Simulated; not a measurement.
# Hg2Se4SnF5Be2Rb, PBE: a self-consistent calculation at fixed positions

Program: an electronic-structure code (development build), plane waves with its own PAW datasets. The cell is a stack of two films. It was generated, and needn't be a real material.

## Input

Lengths are in Å, energies in eV and positions fractional. Keys for the starting density, mixing and convergence are left out.

```yaml
crystal:
  lattice:
    - [5.903913, -0.08949, 0.025962]
    - [-0.050291, 5.155735, -0.07489]
    - [0.044716, -0.147957, 9.861799]
  atoms:
    - { symbol: Hg, position: [0.354256, 0.512702, 0.392017] }
    - { symbol: Hg, position: [0.861501, 0.556161, 0.083551] }
    - { symbol: Se, position: [0.641668, 0.258391, 0.267823] }
    - { symbol: Se, position: [0.65424, 0.774899, 0.510704] }
    - { symbol: Se, position: [0.131085, 0.802926, 0.269626] }
    - { symbol: Se, position: [0.078784, 0.283209, 0.527929] }
    - { symbol: Sn, position: [0.377025, 0.011476, 0.074458] }
    - { symbol: F, position: [0.802368, 0.813292, 0.799228] }
    - { symbol: F, position: [0.074476, 0.857429, 0.657129] }
    - { symbol: Be, position: [0.177269, 0.343497, 0.909121] }
    - { symbol: F, position: [0.431443, 0.355295, 0.937255] }
    - { symbol: F, position: [0.131612, 0.566534, 0.836267] }
    - { symbol: Be, position: [0.018602, 0.835269, 0.780759] }
    - { symbol: F, position: [0.136169, 0.058632, 0.852734] }
    - { symbol: Rb, position: [0.599189, 0.343002, 0.686882] }
kpoints:
  mp_grid: { grid: [3, 4, 2], shift: [0.0, 0.5, 0.5] }
magnetization:
  spin_polarized: false
scf:
  occupations: { method: fermi_dirac }
  lower_state_search: "off"
hamiltonian:
  pseudopotentials: { kind: paw }
  xc: pbe
basis:
  ecutwfc: 420
```

## Result

- Free energy: -63024.2985 eV per cell, -4201.6199 eV per atom (its zero depends on the PAW datasets)
- Energy extrapolated to zero smearing: -63024.1681 eV per cell
- Valence electrons: 166
- k-points at the start of the run: 12
- Spin: not polarised

Electrons near each atom are the smooth valence density's integral over a sphere (radii in Å: Hg 1.40, Se 1.40, Sn 1.40, F 0.96, Be 1.31, Rb 1.40). The spheres may overlap, only waves up to 11 Å⁻¹ are summed, and the values aren't ionic charges.

| Atom | Electrons |
|---|---|
| Hg 1 | 18.94 |
| Hg 2 | 18.52 |
| Se 3 | 14.97 |
| Se 4 | 14.84 |
| Se 5 | 15.06 |
| Se 6 | 14.83 |
| Sn 7 | 12.13 |
| F 8 | 6.86 |
| F 9 | 6.88 |
| Be 10 | 5.62 |
| F 11 | 6.77 |
| F 12 | 6.85 |
| Be 13 | 9.51 |
| F 14 | 6.84 |
| Rb 15 | 7.52 |

Long-wave Fourier components of the smooth valence density, as its integral over the cell times exp(-iG·r), in electrons:

| h k l | d, Å | Re | Im |
|---|---|---|---|
| 0 0 1 | 9.858 | -9.90 | -17.7 |
| 1 0 0 | 5.903 | 4.46 | -9.48 |
| 0 1 0 | 5.153 | -19.1 | 6.70 |
| 1 0 1 | 5.083 | 3.58 | 16.5 |
| 1 0 -1 | 5.045 | 6.90 | -10.8 |
| 0 0 2 | 4.929 | 4.77 | 3.78 |
| 0 1 -1 | 4.623 | 5.64 | -11.2 |
| 0 1 1 | 4.513 | 5.27 | 8.40 |
| 1 -1 0 | 3.930 | 7.02 | -22.1 |
| 1 1 0 | 3.835 | -0.93 | 10.1 |
| 1 0 2 | 3.799 | 15.3 | -11.7 |
| 1 0 -2 | 3.768 | -28.7 | 9.20 |
| 1 -1 1 | 3.686 | -32.5 | -17.3 |
| 1 -1 -1 | 3.616 | -6.70 | -66.6 |

This state isn't known to be the ground state.
